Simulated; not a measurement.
# Ce2O8V2, a composed functional: a self-consistent calculation at fixed positions

Program: an electronic-structure code (development build), plane waves with its own PAW datasets. The cell is a known structure type with other elements put in, at an estimated volume. It was generated, and needn't be a real material.

## Input

Lengths are in Å, energies in eV and positions fractional. Keys for the starting density, mixing and convergence are left out.

```yaml
crystal:
  lattice:
    - [-3.61618416, 3.61618416, 3.18877329]
    - [3.61618416, -3.61618416, 3.18877329]
    - [3.61618416, 3.61618416, -3.18877329]
  atoms:
    - { symbol: Ce, position: [0.0, 0.0, 0.0] }
    - { symbol: Ce, position: [0.75, 0.25, 0.5] }
    - { symbol: O, position: [0.511, 0.326, 0.185] }
    - { symbol: O, position: [0.076, 0.391, 0.315] }
    - { symbol: O, position: [0.141, 0.326, 0.815] }
    - { symbol: O, position: [0.076, 0.761, 0.685] }
    - { symbol: O, position: [0.239, 0.924, 0.315] }
    - { symbol: O, position: [0.674, 0.489, 0.815] }
    - { symbol: O, position: [0.609, 0.924, 0.685] }
    - { symbol: O, position: [0.674, 0.859, 0.185] }
    - { symbol: V, position: [0.5, 0.5, 0.0] }
    - { symbol: V, position: [0.25, 0.75, 0.5] }
kpoints:
  mp_grid: { grid: [4, 4, 4], shift: [0.0, 0.0, 0.0] }
magnetization:
  spin_polarized: false
scf:
  occupations: { method: fermi_dirac, width: 0.0502 }
  lower_state_search: "off"
hamiltonian:
  pseudopotentials: { kind: paw }
  xc: { exchange: slater, correlation: lda }
basis:
  ecutwfc: 420
```

## Result

- Free energy: -22973.6538 eV per cell, -1914.4711 eV per atom (its zero depends on the PAW datasets)
- Energy extrapolated to zero smearing: -22973.5691 eV per cell
- Valence electrons: 98
- k-points at the start of the run: 13
- Spin: not polarised

Electrons near each atom are the smooth valence density's integral over a sphere (radii in Å: Ce 1.40, O 0.95, V 1.40). The spheres may overlap, only waves up to 11 Å⁻¹ are summed, and the values aren't ionic charges.

| Atom | Electrons |
|---|---|
| Ce 1 | 9.39 |
| Ce 2 | 9.39 |
| O 3 | 5.70 |
| O 4 | 5.70 |
| O 5 | 5.70 |
| O 6 | 5.70 |
| O 7 | 5.70 |
| O 8 | 5.70 |
| O 9 | 5.70 |
| O 10 | 5.70 |
| V 11 | 14.52 |
| V 12 | 14.52 |

Long-wave Fourier components of the smooth valence density, as its integral over the cell times exp(-iG·r), in electrons:

| h k l | d, Å | Re | Im |
|---|---|---|---|
| 0 1 0 | 4.783 | -3.76 | 3.76 |
| 0 1 -1 | 4.783 | -3.76 | -3.76 |
| 1 0 0 | 4.783 | -3.76 | -3.76 |
| 1 0 -1 | 4.783 | -3.76 | 3.76 |
| 1 -1 1 | 3.616 | 36.5 | 0.00 |
| 1 -1 -1 | 3.616 | 36.5 | 0.00 |
| 0 1 1 | 2.885 | -10.9 | -10.9 |
| 0 1 -2 | 2.885 | -10.9 | 10.9 |
| 1 0 1 | 2.885 | -10.9 | 10.9 |
| 1 0 -2 | 2.885 | -10.9 | -10.9 |
| 1 -2 0 | 2.885 | -10.9 | 10.9 |
| 1 -2 1 | 2.885 | -10.9 | -10.9 |
| 2 -1 0 | 2.885 | -10.9 | 10.9 |
| 2 -1 -1 | 2.885 | -10.9 | -10.9 |

This state isn't known to be the ground state.
